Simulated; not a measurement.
# HfNiSn, a composed functional: a self-consistent calculation at fixed positions

Program: an electronic-structure code (development build), plane waves with its own PAW datasets. The cell matches entry 1538590 of the Crystallography Open Database, at 1.008 times its volume per atom.

## Input

Lengths are in Å, energies in eV and positions fractional. Keys for the starting density, mixing and convergence are left out.

```yaml
crystal:
  lattice:
    - [0.0, 3.04962669, 3.04962669]
    - [3.04962669, 0.0, 3.04962669]
    - [3.04962669, 3.04962669, 0.0]
  atoms:
    - { symbol: Hf, position: [0.0, 0.0, 0.0] }
    - { symbol: Ni, position: [0.5, 0.5, 0.5] }
    - { symbol: Sn, position: [0.25, 0.25, 0.25] }
kpoints:
  mp_grid: { grid: [5, 5, 5], shift: [0.0, 0.0, 0.0] }
magnetization:
  spin_polarized: false
scf:
  occupations: { method: fermi_dirac }
  lower_state_search: "off"
hamiltonian:
  pseudopotentials: { kind: paw }
  xc:
    exchange: { pbe: { weight: 1.0, kappa: 1.186, mu: 0.1073 } }
    correlation: pbe
basis:
  ecutwfc: 420
```

## Result

- Free energy: -27282.0137 eV per cell, -9094.0046 eV per atom (its zero depends on the PAW datasets)
- Energy extrapolated to zero smearing: -27281.9966 eV per cell
- Valence electrons: 58
- k-points at the start of the run: 10
- Spin: not polarised

Electrons near each atom are the smooth valence density's integral over a sphere (radii in Å: Hf 1.40, Ni 1.38, Sn 1.40). The spheres may overlap, only waves up to 11 Å⁻¹ are summed, and the values aren't ionic charges.

| Atom | Electrons |
|---|---|
| Hf 1 | 24.08 |
| Ni 2 | 17.60 |
| Sn 3 | 12.92 |

Long-wave Fourier components of the smooth valence density, as its integral over the cell times exp(-iG·r), in electrons:

| h k l | d, Å | Re | Im |
|---|---|---|---|
| 0 0 1 | 3.521 | 4.45 | -9.24 |
| 0 1 0 | 3.521 | 4.45 | -9.24 |
| 1 0 0 | 3.521 | 4.45 | -9.24 |
| 1 1 1 | 3.521 | 4.45 | 9.24 |
| 0 1 1 | 3.050 | 22.9 | 0.00 |
| 1 0 1 | 3.050 | 22.9 | 0.00 |
| 1 1 0 | 3.050 | 22.9 | 0.00 |
| 0 1 -1 | 2.156 | 30.0 | 0.00 |
| 1 0 -1 | 2.156 | 30.0 | 0.00 |
| 1 1 2 | 2.156 | 30.0 | 0.00 |
| 1 -1 0 | 2.156 | 30.0 | 0.00 |
| 1 2 1 | 2.156 | 30.0 | 0.00 |
| 2 1 1 | 2.156 | 30.0 | 0.00 |
| 0 1 2 | 1.839 | 1.26 | 4.52 |

This state isn't known to be the ground state.
